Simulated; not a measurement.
# Se2Zr2, BLYP: a self-consistent calculation at fixed positions

Program: an electronic-structure code (development build), plane waves with its own PAW datasets. The cell is a known structure type with other elements put in, at an estimated volume. It was generated, and needn't be a real material.

## Input

Lengths are in Å, energies in eV and positions fractional. Keys for the starting density, mixing and convergence are left out.

```yaml
crystal:
  lattice:
    - [3.417438, 0.0, 0.0]
    - [-1.708719, 2.959591, 0.0]
    - [-1.708719, 0.98653, 8.760891]
  atoms:
    - { symbol: Se, position: [0.3914, 0.6086, 0.1742] }
    - { symbol: Se, position: [0.6086, 0.3914, 0.8258] }
    - { symbol: Zr, position: [0.2137, 0.7863, 0.6411] }
    - { symbol: Zr, position: [0.7863, 0.2137, 0.3589] }
kpoints:
  mp_grid: { grid: [6, 6, 2], shift: [0.0, 0.0, 0.5] }
magnetization:
  spin_polarized: false
scf:
  occupations: { method: fermi_dirac }
  lower_state_search: "off"
hamiltonian:
  pseudopotentials: { kind: paw }
  xc: blyp
basis:
  ecutwfc: 420
```

## Result

- Free energy: -19355.9776 eV per cell, -4838.9944 eV per atom (its zero depends on the PAW datasets)
- Energy extrapolated to zero smearing: -19355.9272 eV per cell
- Valence electrons: 56
- k-points at the start of the run: 21
- Spin: not polarised

Electrons near each atom are the smooth valence density's integral over a sphere (radii in Å: Se 1.40, Zr 1.40). The spheres may overlap, only waves up to 11 Å⁻¹ are summed, and the values aren't ionic charges.

| Atom | Electrons |
|---|---|
| Se 1 | 15.25 |
| Se 2 | 15.25 |
| Zr 3 | 10.27 |
| Zr 4 | 10.27 |

Long-wave Fourier components of the smooth valence density, as its integral over the cell times exp(-iG·r), in electrons:

| h k l | d, Å | Re | Im |
|---|---|---|---|
| 0 0 1 | 8.761 | 0.19 | 0.00 |
| 0 0 2 | 4.380 | -18.6 | 0.00 |
| 1 0 0 | 2.941 | -14.2 | 0.00 |
| 0 1 0 | 2.941 | -14.2 | 0.00 |
| 1 -1 -1 | 2.941 | -14.2 | 0.00 |
| 0 0 3 | 2.920 | -11.1 | 0.00 |
| 0 1 1 | 2.887 | -5.78 | 0.00 |
| 1 0 -1 | 2.887 | -5.78 | 0.00 |
| 1 -1 0 | 2.887 | -5.77 | 0.00 |
| 1 0 1 | 2.699 | -12.2 | 0.00 |
| 1 -1 -2 | 2.699 | -12.2 | 0.00 |
| 0 1 -1 | 2.699 | -12.2 | 0.00 |
| 0 1 2 | 2.579 | 27.8 | 0.00 |
| 1 0 -2 | 2.579 | 27.8 | 0.00 |

This state isn't known to be the ground state.
